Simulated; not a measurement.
# AuLa2Mg4, a composed functional: a self-consistent calculation at fixed positions

Program: an electronic-structure code (development build), plane waves with its own PAW datasets. The cell is a crystal's, with a point defect. It was generated, and needn't be a real material.

## Input

Lengths are in Å, energies in eV and positions fractional. Keys for the starting density, mixing and convergence are left out.

```yaml
crystal:
  lattice:
    - [4.584832, 0.121408, -0.002632]
    - [2.149835, -5.498814, -0.069199]
    - [0.004715, -0.103546, -8.194088]
  atoms:
    - { symbol: Au, position: [0.823125, 0.388074, 0.759416] }
    - { symbol: La, position: [0.156739, 0.860636, 0.76217] }
    - { symbol: La, position: [0.911272, 0.133649, 0.257654] }
    - { symbol: Mg, position: [0.288846, 0.280242, 0.969896] }
    - { symbol: Mg, position: [0.703441, 0.584481, 0.440243] }
    - { symbol: Mg, position: [0.594596, 0.732136, 0.089337] }
    - { symbol: Mg, position: [0.438512, 0.317795, 0.547427] }
kpoints:
  mp_grid: { grid: [3, 2, 1], shift: [0, 0, 0] }
magnetization:
  spin_polarized: false
scf:
  occupations: { method: fermi_dirac }
hamiltonian:
  pseudopotentials: { kind: paw }
  xc:
    exchange: pbe
    correlation: pbe
    exx: [{ coeff: 0.215, omega: 1.009 }, { coeff: 0.107 }]
basis:
  ecutwfc: 420
```

## Result

The hybrid ran on the mesh above. Its free energy and density were then corrected to a 4×3×3 mesh, by adding the change that a PBE run showed between the two meshes.

- Free energy: -33352.7006 eV per cell, -4764.6715 eV per atom (its zero depends on the PAW datasets)
- Valence electrons: 81
- k-points at the start of the run: 4
- Spin: not polarised

Electrons near each atom are the smooth valence density's integral over a sphere (radii in Å: Au 1.40, La 1.40, Mg 1.40). The spheres may overlap, only waves up to 11 Å⁻¹ are summed, and the values aren't ionic charges.

| Atom | Electrons |
|---|---|
| Au 1 | 17.90 |
| La 2 | 8.12 |
| La 3 | 8.16 |
| Mg 4 | 8.93 |
| Mg 5 | 9.02 |
| Mg 6 | 8.84 |
| Mg 7 | 9.02 |

Long-wave Fourier components of the smooth valence density, as its integral over the cell times exp(-iG·r), in electrons:

| h k l | d, Å | Re | Im |
|---|---|---|---|
| 0 0 1 | 8.192 | 0.78 | 13.7 |
| 0 1 0 | 5.553 | -16.2 | -13.9 |
| 0 1 1 | 4.650 | 16.6 | -7.64 |
| 0 1 -1 | 4.544 | -2.38 | 12.3 |
| 1 0 0 | 4.314 | -3.26 | 12.9 |
| 1 1 0 | 4.159 | 2.81 | -20.1 |
| 0 0 2 | 4.096 | -2.98 | -0.04 |
| 1 0 -1 | 3.829 | -0.15 | -14.2 |
| 1 0 1 | 3.805 | 4.46 | -1.35 |
| 1 1 1 | 3.725 | -5.00 | 1.07 |
| 1 1 -1 | 3.691 | -11.3 | -8.60 |
| 0 1 2 | 3.336 | -1.20 | -1.17 |
| 0 1 -2 | 3.258 | -8.69 | 4.43 |
| 1 0 -2 | 2.982 | -20.5 | -19.1 |

This state isn't known to be the ground state.
